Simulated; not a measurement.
# Mg2Cu4O8, PBE +U: a self-consistent calculation at fixed positions

Program: an electronic-structure code (development build), plane waves with its own PAW datasets. The cell is a known structure type with other elements put in, at an estimated volume. It was generated, and needn't be a real material.

## Input

Lengths are in Å, energies in eV and positions fractional. Keys for the starting density, mixing and convergence are left out.

```yaml
crystal:
  lattice:
    - [0.0, 4.1520084, 4.1520084]
    - [4.1520084, 0.0, 4.1520084]
    - [4.1520084, 4.1520084, 0.0]
  atoms:
    - { symbol: Mg, position: [0.125, 0.125, 0.125] }
    - { symbol: Mg, position: [0.875, 0.875, 0.875] }
    - { symbol: Cu, position: [0.5, 0.5, 0.5] }
    - { symbol: Cu, position: [0.0, 0.5, 0.5] }
    - { symbol: Cu, position: [0.5, 0.5, 0.0] }
    - { symbol: Cu, position: [0.5, 0.0, 0.5] }
    - { symbol: O, position: [0.2614, 0.2614, 0.2614] }
    - { symbol: O, position: [0.2842, 0.7386, 0.7386] }
    - { symbol: O, position: [0.2614, 0.2614, 0.7158] }
    - { symbol: O, position: [0.7386, 0.2842, 0.7386] }
    - { symbol: O, position: [0.7158, 0.2614, 0.2614] }
    - { symbol: O, position: [0.7386, 0.7386, 0.7386] }
    - { symbol: O, position: [0.2614, 0.7158, 0.2614] }
    - { symbol: O, position: [0.7386, 0.7386, 0.2842] }
kpoints:
  mp_grid: { grid: [4, 4, 4], shift: [0.0, 0.0, 0.0] }
magnetization:
  spin_polarized: true
scf:
  occupations: { method: fermi_dirac, width: 0.0287 }
hamiltonian:
  pseudopotentials: { kind: paw }
  xc: pbe
  hubbard:
    projectors: all-electron-ortho-atomic
    sites: [{ species: Cu, l: d, u_eff: 2.99 }]
basis:
  ecutwfc: 420
```

## Result

- Free energy: -34878.7033 eV per cell, -2491.3359 eV per atom (its zero depends on the PAW datasets)
- Energy extrapolated to zero smearing: -34878.7017 eV per cell
- Valence electrons: 144
- k-points at the start of the run: 8
- Spin: collinear
- Total spin moment of the cell: about 8.0 μB

Electrons near each atom are the smooth valence density's integral over a sphere (radii in Å: Mg 1.40, Cu 1.40, O 0.95). The spheres may overlap, only waves up to 11 Å⁻¹ are summed, and the values aren't ionic charges. The spin moments are the program's own, from other spheres that don't overlap.

| Atom | Electrons | Spin moment, μB |
|---|---|---|
| Mg 1 | 9.73 | 0.01 |
| Mg 2 | 9.73 | 0.01 |
| Cu 3 | 19.32 | 0.94 |
| Cu 4 | 19.32 | 0.94 |
| Cu 5 | 19.32 | 0.94 |
| Cu 6 | 19.32 | 0.94 |
| O 7 | 5.67 | 0.47 |
| O 8 | 5.67 | 0.47 |
| O 9 | 5.67 | 0.47 |
| O 10 | 5.67 | 0.47 |
| O 11 | 5.67 | 0.47 |
| O 12 | 5.67 | 0.47 |
| O 13 | 5.67 | 0.47 |
| O 14 | 5.67 | 0.47 |

Long-wave Fourier components of the smooth valence density, as its integral over the cell times exp(-iG·r), in electrons:

| h k l | d, Å | Re | Im |
|---|---|---|---|
| 0 1 0 | 4.794 | -26.2 | 0.00 |
| 1 0 0 | 4.794 | -26.2 | 0.00 |
| 1 1 1 | 4.794 | 26.2 | 0.00 |
| 0 0 1 | 4.794 | -26.2 | 0.00 |
| 1 1 2 | 2.936 | -14.8 | 0.00 |
| 1 -1 0 | 2.936 | 14.8 | 0.00 |
| 0 1 -1 | 2.936 | 14.8 | 0.00 |
| 1 0 -1 | 2.936 | 14.8 | 0.00 |
| 1 2 1 | 2.936 | -14.8 | 0.00 |
| 2 1 1 | 2.936 | -14.8 | 0.00 |
| 1 2 2 | 2.504 | -34.5 | 0.00 |
| 1 -1 1 | 2.504 | 34.5 | 0.00 |
| 1 -1 -1 | 2.504 | 34.5 | 0.00 |
| 2 1 2 | 2.504 | -34.5 | 0.00 |

This state isn't known to be the ground state.
